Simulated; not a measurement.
# NdCr2Si2, PBE: a self-consistent calculation at fixed positions

Program: an electronic-structure code (development build), plane waves with its own PAW datasets. The cell is a known structure type with other elements put in, at an estimated volume. It was generated, and needn't be a real material.

## Input

Lengths are in Å, energies in eV and positions fractional. Keys for the starting density, mixing and convergence are left out.

```yaml
crystal:
  lattice:
    - [0.0, 4.0403317, 0.0]
    - [4.0403317, 0.0, 0.0]
    - [2.02016585, 2.02016585, -5.31458236]
  atoms:
    - { symbol: Nd, position: [0.0, 0.0, 0.0] }
    - { symbol: Cr, position: [0.75, 0.25, 0.5] }
    - { symbol: Cr, position: [0.25, 0.75, 0.5] }
    - { symbol: Si, position: [0.378, 0.378, 0.244] }
    - { symbol: Si, position: [0.622, 0.622, 0.756] }
kpoints:
  mp_grid: { grid: [5, 5, 4], shift: [0.5, 0.5, 0.5] }
magnetization:
  spin_polarized: true
scf:
  occupations: { method: fermi_dirac }
hamiltonian:
  pseudopotentials: { kind: paw }
  xc: pbe
basis:
  ecutwfc: 420
```

## Result

- Free energy: -15360.1414 eV per cell, -3072.0283 eV per atom (its zero depends on the PAW datasets)
- Energy extrapolated to zero smearing: -15360.0614 eV per cell
- Valence electrons: 50
- k-points at the start of the run: 50 (the crystal's symmetry wasn't imposed)
- Spin: collinear
- Total spin moment of the cell: about 3.1 μB

Electrons near each atom are the smooth valence density's integral over a sphere (radii in Å: Nd 1.40, Cr 1.40, Si 1.40). The spheres may overlap, only waves up to 11 Å⁻¹ are summed, and the values aren't ionic charges. The spin moments are the program's own, from other spheres that don't overlap.

| Atom | Electrons | Spin moment, μB |
|---|---|---|
| Nd 1 | 11.55 | 3.13 |
| Cr 2 | 13.51 | 1.98 |
| Cr 3 | 13.50 | -2.11 |
| Si 4 | 3.67 | -0.01 |
| Si 5 | 3.67 | -0.01 |

Long-wave Fourier components of the smooth valence density, as its integral over the cell times exp(-iG·r), in electrons:

| h k l | d, Å | Re | Im |
|---|---|---|---|
| 0 0 1 | 5.315 | -13.5 | 0.01 |
| 0 1 0 | 3.777 | 5.76 | 0.00 |
| 0 1 1 | 3.777 | 5.76 | 0.00 |
| 1 0 0 | 3.777 | 5.77 | -0.01 |
| 1 0 1 | 3.777 | 5.77 | 0.01 |
| 1 1 1 | 2.857 | -10.1 | 0.00 |
| 1 -1 0 | 2.857 | -10.1 | 0.00 |
| 0 1 2 | 2.664 | 6.56 | 0.00 |
| 0 1 -1 | 2.664 | 6.56 | -0.01 |
| 1 0 2 | 2.664 | 6.56 | 0.01 |
| 1 0 -1 | 2.664 | 6.56 | -0.01 |
| 0 0 2 | 2.657 | 21.1 | 0.01 |
| 1 1 0 | 2.516 | 21.4 | 0.00 |
| 1 1 2 | 2.516 | 21.4 | 0.00 |

This state isn't known to be the ground state. An open f shell has many self-consistent states, and a run often ends in a higher one.
